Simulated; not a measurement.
# RbF3V, a composed functional: a self-consistent calculation at fixed positions

Program: an electronic-structure code (development build), plane waves with its own PAW datasets. The cell is strained, with displaced atoms. It was generated, and needn't be a real material.

## Input

Lengths are in Å, energies in eV and positions fractional. Keys for the starting density, mixing and convergence are left out.

```yaml
crystal:
  lattice:
    - [4.173235, 0.010959, -0.007069]
    - [0.010959, 4.153503, 0.020743]
    - [-0.007069, 0.020743, 4.247771]
  atoms:
    - { symbol: Rb, position: [0.011889, 0.002307, 0.991933] }
    - { symbol: F, position: [0.505847, 0.497453, 0.998248] }
    - { symbol: F, position: [0.005444, 0.510495, 0.490923] }
    - { symbol: F, position: [0.493594, 0.989805, 0.494549] }
    - { symbol: V, position: [0.501677, 0.506591, 0.494469], spin: 2.0 }
kpoints:
  mp_grid: { grid: [3, 3, 3], shift: [0, 0, 0] }
magnetization:
  spin_polarized: true
scf:
  occupations: { method: fermi_dirac, width: 0.0337 }
hamiltonian:
  pseudopotentials: { kind: paw }
  xc:
    exchange: pbe
    correlation: pbe
    exx: { coeff: 0.171, omega: 0.314 }
basis:
  ecutwfc: 420
```

## Result

The hybrid ran on the mesh above. Its free energy and density were then corrected to a 4×4×4 mesh, by adding the change that a PBE run showed between the two meshes.

- Free energy: -8611.1029 eV per cell, -1722.2206 eV per atom (its zero depends on the PAW datasets)
- Valence electrons: 43
- k-points at the start of the run: 14
- Spin: collinear
- Total spin moment of the cell: about 3.0 μB

Electrons near each atom are the smooth valence density's integral over a sphere (radii in Å: Rb 1.40, F 0.96, V 1.40). The spheres may overlap, only waves up to 11 Å⁻¹ are summed, and the values aren't ionic charges. The spin moments are the program's own, from other spheres that don't overlap.

| Atom | Electrons | Spin moment, μB |
|---|---|---|
| Rb 1 | 7.48 | 0.00 |
| F 2 | 6.75 | 0.02 |
| F 3 | 6.76 | 0.03 |
| F 4 | 6.77 | 0.03 |
| V 5 | 12.22 | 2.20 |

Long-wave Fourier components of the smooth valence density, as its integral over the cell times exp(-iG·r), in electrons:

| h k l | d, Å | Re | Im |
|---|---|---|---|
| 0 0 1 | 4.248 | -10.5 | -0.56 |
| 1 0 0 | 4.173 | -10.5 | -0.57 |
| 0 1 0 | 4.153 | -10.4 | 1.05 |
| 0 1 1 | 2.984 | 7.00 | -0.65 |
| 1 0 -1 | 2.982 | 6.96 | -0.09 |
| 1 0 1 | 2.972 | 6.93 | 0.53 |
| 0 1 -1 | 2.955 | 6.82 | -1.77 |
| 1 1 0 | 2.952 | 6.92 | -0.94 |
| 1 -1 0 | 2.936 | 6.83 | -0.32 |
| 1 1 1 | 2.429 | 10.2 | 0.42 |
| 1 -1 -1 | 2.426 | 10.2 | -1.01 |
| 1 1 -1 | 2.419 | 10.2 | -0.36 |
| 1 -1 1 | 2.405 | 10.2 | -0.23 |
| 0 0 2 | 2.124 | 21.2 | 1.52 |

This state isn't known to be the ground state.
